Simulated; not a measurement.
# CaB6, a composed functional: a self-consistent calculation at fixed positions

Program: an electronic-structure code (development build), plane waves with its own PAW datasets. The cell is a known structure type with other elements put in, then strained and with its atoms displaced. It was generated, and needn't be a real material.

## Input

Lengths are in Å, energies in eV and positions fractional. Keys for the starting density, mixing and convergence are left out.

```yaml
crystal:
  lattice:
    - [4.109759, -0.023202, -0.068678]
    - [-0.023202, 4.046144, -0.055983]
    - [-0.068678, -0.055983, 4.108791]
  atoms:
    - { symbol: Ca, position: [0.000273, 0.991835, 0.004748] }
    - { symbol: B, position: [0.217214, 0.493855, 0.503152] }
    - { symbol: B, position: [0.4968, 0.201308, 0.510572] }
    - { symbol: B, position: [0.785575, 0.5031, 0.487647] }
    - { symbol: B, position: [0.506674, 0.791484, 0.498797] }
    - { symbol: B, position: [0.492841, 0.508175, 0.203835] }
    - { symbol: B, position: [0.508059, 0.497271, 0.791728] }
kpoints:
  mp_grid: { grid: [5, 5, 5], shift: [0.5, 0.0, 0.0] }
magnetization:
  spin_polarized: false
scf:
  occupations: { method: gaussian, width: 0.2291 }
  lower_state_search: "off"
hamiltonian:
  pseudopotentials: { kind: paw }
  xc: { exchange: { rpw86: 0.51, rpbe: 0.49 }, correlation: pbe }
basis:
  ecutwfc: 420
```

## Result

- Free energy: -2777.8276 eV per cell, -396.8325 eV per atom (its zero depends on the PAW datasets)
- Energy extrapolated to zero smearing: -2777.8264 eV per cell
- Valence electrons: 28
- k-points at the start of the run: 63
- Spin: not polarised

Electrons near each atom are the smooth valence density's integral over a sphere (radii in Å: Ca 1.40, B 1.15). The spheres may overlap, only waves up to 11 Å⁻¹ are summed, and the values aren't ionic charges.

| Atom | Electrons |
|---|---|
| Ca 1 | 8.37 |
| B 2 | 3.77 |
| B 3 | 3.80 |
| B 4 | 3.76 |
| B 5 | 3.89 |
| B 6 | 3.76 |
| B 7 | 3.80 |

Long-wave Fourier components of the smooth valence density, as its integral over the cell times exp(-iG·r), in electrons:

| h k l | d, Å | Re | Im |
|---|---|---|---|
| 1 0 0 | 4.108 | -0.41 | 0.04 |
| 0 0 1 | 4.106 | -0.19 | -0.19 |
| 0 1 0 | 4.045 | -0.12 | 0.42 |
| 1 0 -1 | 2.954 | 6.98 | 0.26 |
| 0 1 -1 | 2.922 | 6.50 | 0.36 |
| 1 -1 0 | 2.900 | 6.96 | -0.20 |
| 1 1 0 | 2.865 | 6.56 | 0.20 |
| 1 0 1 | 2.856 | 6.73 | -0.31 |
| 0 1 1 | 2.842 | 6.66 | 0.23 |
| 1 1 -1 | 2.398 | 6.36 | 0.36 |
| 1 -1 -1 | 2.373 | 5.73 | -0.14 |
| 1 -1 1 | 2.364 | 5.95 | -0.39 |
| 1 1 1 | 2.303 | 5.66 | 0.09 |
| 2 0 0 | 2.054 | 5.03 | -0.03 |

This state isn't known to be the ground state.
